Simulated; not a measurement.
# Zn2Bi2Ba2, HSE06: a self-consistent calculation at fixed positions

Program: an electronic-structure code (development build), plane waves with its own PAW datasets. The cell is a known structure type with other elements put in, then strained and with its atoms displaced. It was generated, and needn't be a real material.

## Input

Lengths are in Å, energies in eV and positions fractional. Keys for the starting density, mixing and convergence are left out.

```yaml
crystal:
  lattice:
    - [4.898312, 0.000162, -0.000568]
    - [-2.449016, 4.239742, 0.001096]
    - [-0.001151, 0.001898, 9.914039]
  atoms:
    - { symbol: Zn, position: [0.332638, 0.658784, 0.751143] }
    - { symbol: Zn, position: [0.658328, 0.33885, 0.251178] }
    - { symbol: Bi, position: [0.338211, 0.678648, 0.245237] }
    - { symbol: Bi, position: [0.666952, 0.336257, 0.753186] }
    - { symbol: Ba, position: [0.006482, 0.00466, 0.998138] }
    - { symbol: Ba, position: [0.005523, 0.017118, 0.498582] }
kpoints:
  mp_grid: { grid: [3, 3, 1], shift: [0, 0, 0] }
magnetization:
  spin_polarized: false
scf:
  occupations: { method: fermi_dirac }
hamiltonian:
  pseudopotentials: { kind: paw }
  xc: hse06
basis:
  ecutwfc: 420
```

## Result

The hybrid ran on the mesh above. Its free energy and density were then corrected to a 4×4×2 mesh, by adding the change that a PBE run showed between the two meshes.

- Free energy: -43350.9288 eV per cell, -7225.1548 eV per atom (its zero depends on the PAW datasets)
- Valence electrons: 74
- k-points at the start of the run: 5
- Spin: not polarised

Electrons near each atom are the smooth valence density's integral over a sphere (radii in Å: Zn 1.40, Bi 1.40, Ba 1.40). The spheres may overlap, only waves up to 11 Å⁻¹ are summed, and the values aren't ionic charges.

| Atom | Electrons |
|---|---|
| Zn 1 | 11.10 |
| Zn 2 | 11.10 |
| Bi 3 | 12.92 |
| Bi 4 | 12.92 |
| Ba 5 | 7.33 |
| Ba 6 | 7.33 |

Long-wave Fourier components of the smooth valence density, as its integral over the cell times exp(-iG·r), in electrons:

| h k l | d, Å | Re | Im |
|---|---|---|---|
| 0 0 1 | 9.914 | 0.70 | 0.03 |
| 0 0 2 | 4.957 | -31.3 | 0.34 |
| 1 0 0 | 4.242 | -10.2 | -0.53 |
| 1 -1 0 | 4.241 | -8.64 | -0.18 |
| 0 1 0 | 4.240 | -9.72 | -0.36 |
| 1 -1 -1 | 3.900 | -0.44 | -0.40 |
| 1 0 -1 | 3.900 | 0.77 | -1.00 |
| 1 0 1 | 3.900 | -1.27 | 0.52 |
| 1 -1 1 | 3.899 | -0.05 | -0.03 |
| 0 1 1 | 3.899 | 1.40 | -0.33 |
| 0 1 -1 | 3.898 | -1.81 | 1.56 |
| 0 0 3 | 3.305 | -1.29 | 0.01 |
| 1 -1 -2 | 3.223 | 23.3 | 0.52 |
| 1 0 -2 | 3.223 | 26.2 | -0.29 |

This state isn't known to be the ground state.
